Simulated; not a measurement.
# Ba2CaNaSb6, r2SCAN: a self-consistent calculation at fixed positions

Program: an electronic-structure code (development build), plane waves with its own PAW datasets. The cell is a known structure type with other elements put in, at an estimated volume. It was generated, and needn't be a real material.

## Input

Lengths are in Å, energies in eV and positions fractional. Keys for the starting density, mixing and convergence are left out.

```yaml
crystal:
  lattice:
    - [0.0, 5.021343, 5.021343]
    - [5.021343, 0.0, 5.021343]
    - [5.021343, 5.021343, 0.0]
  atoms:
    - { symbol: Ba, position: [0.25, 0.25, 0.25] }
    - { symbol: Ba, position: [0.75, 0.75, 0.75] }
    - { symbol: Ca, position: [0.0, 0.0, 0.0] }
    - { symbol: Na, position: [0.5, 0.5, 0.5] }
    - { symbol: Sb, position: [0.72814, 0.27186, 0.27186] }
    - { symbol: Sb, position: [0.27186, 0.72814, 0.27186] }
    - { symbol: Sb, position: [0.27186, 0.72814, 0.72814] }
    - { symbol: Sb, position: [0.72814, 0.27186, 0.72814] }
    - { symbol: Sb, position: [0.27186, 0.27186, 0.72814] }
    - { symbol: Sb, position: [0.72814, 0.72814, 0.27186] }
kpoints:
  mp_grid: { grid: [3, 3, 3], shift: [0.0, 0.0, 0.0] }
magnetization:
  spin_polarized: false
scf:
  occupations: { method: fermi_dirac }
  lower_state_search: "off"
hamiltonian:
  pseudopotentials: { kind: paw }
  xc: r2scan
basis:
  ecutwfc: 500
```

## Result

- Free energy: -54228.9113 eV per cell, -5422.8911 eV per atom (its zero depends on the PAW datasets)
- Energy extrapolated to zero smearing: -54228.7324 eV per cell
- Valence electrons: 129
- k-points at the start of the run: 4
- Spin: not polarised

Electrons near each atom are the smooth valence density's integral over a sphere (radii in Å: Ba 1.40, Ca 1.40, Na 1.40, Sb 1.40). The spheres may overlap, only waves up to 11 Å⁻¹ are summed, and the values aren't ionic charges.

| Atom | Electrons |
|---|---|
| Ba 1 | 7.40 |
| Ba 2 | 7.40 |
| Ca 3 | 9.02 |
| Na 4 | 10.18 |
| Sb 5 | 13.26 |
| Sb 6 | 13.26 |
| Sb 7 | 13.26 |
| Sb 8 | 13.26 |
| Sb 9 | 13.26 |
| Sb 10 | 13.26 |

Long-wave Fourier components of the smooth valence density, as its integral over the cell times exp(-iG·r), in electrons:

| h k l | d, Å | Re | Im |
|---|---|---|---|
| 0 1 0 | 5.798 | -10.2 | 0.00 |
| 1 0 0 | 5.798 | -10.2 | 0.00 |
| 1 1 1 | 5.798 | -10.2 | 0.00 |
| 0 0 1 | 5.798 | -10.2 | 0.00 |
| 0 1 1 | 5.021 | 28.0 | 0.00 |
| 1 0 1 | 5.021 | 28.0 | 0.00 |
| 1 1 0 | 5.021 | 28.0 | 0.00 |
| 1 -1 0 | 3.551 | 3.68 | 0.00 |
| 1 2 1 | 3.551 | 3.68 | 0.00 |
| 2 1 1 | 3.551 | 3.68 | 0.00 |
| 0 1 -1 | 3.551 | 3.68 | 0.00 |
| 1 0 -1 | 3.551 | 3.68 | 0.00 |
| 1 1 2 | 3.551 | 3.68 | 0.00 |
| 0 2 1 | 3.028 | 1.30 | 0.00 |

This state isn't known to be the ground state.
